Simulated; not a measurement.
# RhGa2Li, a composed functional: a self-consistent calculation at fixed positions

Program: an electronic-structure code (development build), plane waves with its own PAW datasets. The cell is strained, with displaced atoms. It was generated, and needn't be a real material.

## Input

Lengths are in Å, energies in eV and positions fractional. Keys for the starting density, mixing and convergence are left out.

```yaml
crystal:
  lattice:
    - [0.037862, 2.950384, 2.958752]
    - [2.97041, 0.001747, 2.994867]
    - [2.939346, 2.955435, 0.032811]
  atoms:
    - { symbol: Rh, position: [0.463544, 0.526626, 0.56975] }
    - { symbol: Ga, position: [0.365657, 0.201843, 0.237242] }
    - { symbol: Ga, position: [0.772195, 0.79512, 0.723839] }
    - { symbol: Li, position: [0.047361, 0.955969, 0.974656] }
kpoints:
  mp_grid: { grid: [5, 5, 5], shift: [0.5, 0.5, 0.5] }
magnetization:
  spin_polarized: false
scf:
  occupations: { method: cold, width: 0.0148 }
  lower_state_search: "off"
hamiltonian:
  pseudopotentials: { kind: paw }
  xc: { exchange: r2scan, correlation: pbesol }
basis:
  ecutwfc: 500
```

## Result

- Free energy: -14220.7505 eV per cell, -3555.1876 eV per atom (its zero depends on the PAW datasets)
- Energy extrapolated to zero smearing: -14220.7505 eV per cell
- Valence electrons: 46
- k-points at the start of the run: 63
- Spin: not polarised

Electrons near each atom are the smooth valence density's integral over a sphere (radii in Å: Rh 1.40, Ga 1.40, Li 1.40). The spheres may overlap, only waves up to 11 Å⁻¹ are summed, and the values aren't ionic charges.

| Atom | Electrons |
|---|---|
| Rh 1 | 16.72 |
| Ga 2 | 12.54 |
| Ga 3 | 12.48 |
| Li 4 | 3.42 |

Long-wave Fourier components of the smooth valence density, as its integral over the cell times exp(-iG·r), in electrons:

| h k l | d, Å | Re | Im |
|---|---|---|---|
| 1 1 1 | 3.433 | -8.31 | 4.47 |
| 0 1 0 | 3.431 | -4.20 | 2.65 |
| 0 0 1 | 3.383 | -9.52 | 5.32 |
| 1 0 0 | 3.375 | -14.7 | -0.98 |
| 1 1 0 | 2.960 | -3.95 | 8.11 |
| 1 0 1 | 2.952 | -3.92 | 2.76 |
| 0 1 1 | 2.935 | -6.93 | -7.58 |
| 1 2 1 | 2.109 | 20.9 | -7.10 |
| 0 1 -1 | 2.091 | 21.7 | 0.52 |
| 2 1 1 | 2.089 | 18.5 | -10.4 |
| 1 1 2 | 2.084 | 20.3 | -7.19 |
| 1 -1 0 | 2.079 | 18.4 | -3.22 |
| 1 0 -1 | 2.060 | 18.4 | -3.65 |
| 1 2 0 | 1.795 | -7.53 | 2.36 |

This state isn't known to be the ground state.
